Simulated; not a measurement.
# Sc2Si6, PBE: a self-consistent calculation at fixed positions

Program: an electronic-structure code (development build), plane waves with its own PAW datasets. The cell is a known structure type with other elements put in, then strained and with its atoms displaced. It was generated, and needn't be a real material.

## Input

Lengths are in Å, energies in eV and positions fractional. Keys for the starting density, mixing and convergence are left out.

```yaml
crystal:
  lattice:
    - [5.39956, 0.021806, 0.044853]
    - [1.349726, 5.166744, -0.101892]
    - [0.96617, 1.544829, 5.036301]
  atoms:
    - { symbol: Sc, position: [0.296546, 0.370246, 0.363732] }
    - { symbol: Sc, position: [0.717942, 0.627639, 0.61011] }
    - { symbol: Si, position: [0.034789, 0.214542, 0.001565] }
    - { symbol: Si, position: [0.980509, 0.810459, 0.022016] }
    - { symbol: Si, position: [0.112526, 0.83524, 0.557355] }
    - { symbol: Si, position: [0.836375, 0.208336, 0.407211] }
    - { symbol: Si, position: [0.39845, 0.214604, 0.902391] }
    - { symbol: Si, position: [0.594549, 0.793647, 0.095788] }
kpoints:
  mp_grid: { grid: [4, 4, 4], shift: [0.5, 0.5, 0.5] }
magnetization:
  spin_polarized: false
scf:
  occupations: { method: fermi_dirac }
  lower_state_search: "off"
hamiltonian:
  pseudopotentials: { kind: paw }
  xc: pbe
basis:
  ecutwfc: 420
```

## Result

- Free energy: -8084.5092 eV per cell, -1010.5637 eV per atom (its zero depends on the PAW datasets)
- Energy extrapolated to zero smearing: -8084.4382 eV per cell
- Valence electrons: 46
- k-points at the start of the run: 32
- Spin: not polarised

Electrons near each atom are the smooth valence density's integral over a sphere (radii in Å: Sc 1.40, Si 1.40). The spheres may overlap, only waves up to 11 Å⁻¹ are summed, and the values aren't ionic charges.

| Atom | Electrons |
|---|---|
| Sc 1 | 9.57 |
| Sc 2 | 9.59 |
| Si 3 | 4.03 |
| Si 4 | 3.74 |
| Si 5 | 3.51 |
| Si 6 | 3.66 |
| Si 7 | 3.83 |
| Si 8 | 3.68 |

Long-wave Fourier components of the smooth valence density, as its integral over the cell times exp(-iG·r), in electrons:

| h k l | d, Å | Re | Im |
|---|---|---|---|
| 1 0 0 | 5.181 | 0.00 | 0.40 |
| 0 0 1 | 5.061 | -7.60 | -1.91 |
| 0 1 0 | 4.968 | -7.29 | -0.55 |
| 0 1 1 | 4.155 | 1.35 | -0.23 |
| 1 1 0 | 4.040 | -7.06 | 0.37 |
| 1 0 1 | 3.860 | -6.09 | -1.06 |
| 1 1 1 | 3.793 | 8.03 | -0.01 |
| 1 0 -1 | 3.420 | 8.79 | -1.70 |
| 1 -1 0 | 3.257 | 12.9 | -0.86 |
| 0 1 -1 | 3.143 | 13.1 | -1.07 |
| 1 -1 -1 | 2.877 | -11.1 | 1.68 |
| 1 1 -1 | 2.761 | -3.99 | 0.40 |
| 1 -1 1 | 2.619 | -0.23 | 0.41 |
| 2 0 0 | 2.591 | -8.23 | 0.76 |

This state isn't known to be the ground state.
